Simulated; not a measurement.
# Pd5Mo, PBE: a self-consistent calculation at fixed positions

Program: an electronic-structure code (development build), plane waves with its own PAW datasets. The cell is a known structure type with other elements put in, then strained and with its atoms displaced. It was generated, and needn't be a real material.

## Input

Lengths are in Å, energies in eV and positions fractional. Keys for the starting density, mixing and convergence are left out.

```yaml
crystal:
  lattice:
    - [5.123207, -0.164623, 0.083954]
    - [-2.704171, 4.493848, -0.033766]
    - [0.067885, 0.007666, 4.187018]
  atoms:
    - { symbol: Pd, position: [0.484539, 0.003324, 0.496797] }
    - { symbol: Pd, position: [0.546554, 0.51313, 0.528608] }
    - { symbol: Pd, position: [0.012361, 0.505223, 0.498921] }
    - { symbol: Pd, position: [0.308977, 0.634577, 0.975937] }
    - { symbol: Pd, position: [0.678486, 0.37641, 0.991526] }
    - { symbol: Mo, position: [0.999027, 0.99349, 0.957049] }
kpoints:
  mp_grid: { grid: [4, 4, 4], shift: [0.0, 0.5, 0.5] }
magnetization:
  spin_polarized: false
scf:
  occupations: { method: fermi_dirac }
  lower_state_search: "off"
hamiltonian:
  pseudopotentials: { kind: paw }
  xc: pbe
basis:
  ecutwfc: 420
```

## Result

- Free energy: -39815.8116 eV per cell, -6635.9686 eV per atom (its zero depends on the PAW datasets)
- Energy extrapolated to zero smearing: -39815.6638 eV per cell
- Valence electrons: 104
- k-points at the start of the run: 32
- Spin: not polarised

Electrons near each atom are the smooth valence density's integral over a sphere (radii in Å: Pd 1.40, Mo 1.40). The spheres may overlap, only waves up to 11 Å⁻¹ are summed, and the values aren't ionic charges.

| Atom | Electrons |
|---|---|
| Pd 1 | 17.57 |
| Pd 2 | 17.78 |
| Pd 3 | 17.83 |
| Pd 4 | 17.64 |
| Pd 5 | 17.72 |
| Mo 6 | 12.12 |

Long-wave Fourier components of the smooth valence density, as its integral over the cell times exp(-iG·r), in electrons:

| h k l | d, Å | Re | Im |
|---|---|---|---|
| 1 -1 0 | 4.551 | -15.9 | -5.36 |
| 0 1 0 | 4.405 | -24.2 | 2.50 |
| 1 0 0 | 4.303 | -15.1 | 1.24 |
| 0 0 1 | 4.185 | -4.57 | 7.73 |
| 1 -1 1 | 3.122 | 10.2 | 5.77 |
| 1 0 1 | 3.047 | 9.60 | -2.22 |
| 0 1 1 | 3.042 | 1.68 | -2.12 |
| 1 -1 -1 | 3.041 | 10.9 | -1.19 |
| 0 1 -1 | 3.026 | 3.95 | 1.51 |
| 1 0 -1 | 2.956 | 8.47 | -0.75 |
| 1 -2 0 | 2.620 | 15.4 | 1.35 |
| 2 -1 0 | 2.557 | 17.3 | 10.3 |
| 1 1 0 | 2.478 | 13.9 | -2.84 |
| 2 -2 0 | 2.276 | 18.6 | -4.53 |

This state isn't known to be the ground state.
